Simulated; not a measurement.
# Cr2Se2Zr2, LDA: a self-consistent calculation at fixed positions

Program: an electronic-structure code (development build), plane waves with its own PAW datasets. The cell is a known structure type with other elements put in, at an estimated volume. It was generated, and needn't be a real material.

## Input

Lengths are in Å, energies in eV and positions fractional. Keys for the starting density, mixing and convergence are left out.

```yaml
crystal:
  lattice:
    - [3.976633, 0.0, 0.0]
    - [0.0, 3.327072, 0.0]
    - [0.0, 0.0, 8.605916]
  atoms:
    - { symbol: Cr, position: [0.25, 0.25, 0.102] }
    - { symbol: Cr, position: [0.75, 0.75, 0.898] }
    - { symbol: Se, position: [0.25, 0.75, 0.965] }
    - { symbol: Se, position: [0.75, 0.25, 0.035] }
    - { symbol: Zr, position: [0.25, 0.75, 0.32] }
    - { symbol: Zr, position: [0.75, 0.25, 0.68] }
kpoints:
  mp_grid: { grid: [5, 5, 2], shift: [0.5, 0.0, 0.5] }
magnetization:
  spin_polarized: false
scf:
  occupations: { method: fermi_dirac, width: 0.0438 }
  lower_state_search: "off"
hamiltonian:
  pseudopotentials: { kind: paw }
  xc: lda
basis:
  ecutwfc: 420
```

## Result

- Free energy: -25556.7595 eV per cell, -4259.4599 eV per atom (its zero depends on the PAW datasets)
- Energy extrapolated to zero smearing: -25556.7398 eV per cell
- Valence electrons: 84
- k-points at the start of the run: 9
- Spin: not polarised

Electrons near each atom are the smooth valence density's integral over a sphere (radii in Å: Cr 1.40, Se 1.40, Zr 1.40). The spheres may overlap, only waves up to 11 Å⁻¹ are summed, and the values aren't ionic charges.

| Atom | Electrons |
|---|---|
| Cr 1 | 15.69 |
| Cr 2 | 15.69 |
| Se 3 | 16.78 |
| Se 4 | 16.78 |
| Zr 5 | 10.02 |
| Zr 6 | 10.02 |

Long-wave Fourier components of the smooth valence density, as its integral over the cell times exp(-iG·r), in electrons:

| h k l | d, Å | Re | Im |
|---|---|---|---|
| 0 0 1 | 8.606 | 41.6 | 0.00 |
| 0 0 2 | 4.303 | 19.5 | 0.00 |
| 1 0 1 | 3.610 | -20.5 | 0.00 |
| 1 0 -1 | 3.610 | 20.5 | 0.00 |
| 0 1 1 | 3.103 | -5.76 | 0.00 |
| 0 1 -1 | 3.103 | 5.76 | 0.00 |
| 1 0 2 | 2.921 | -0.18 | 0.00 |
| 1 0 -2 | 2.921 | 0.18 | 0.00 |
| 0 0 3 | 2.869 | 21.0 | 0.00 |
| 0 1 2 | 2.632 | -32.7 | 0.00 |
| 0 1 -2 | 2.632 | 32.7 | 0.00 |
| 1 1 0 | 2.552 | 12.1 | 0.00 |
| 1 -1 0 | 2.552 | -12.1 | 0.00 |
| 1 1 1 | 2.446 | 1.44 | 0.00 |

This state isn't known to be the ground state.
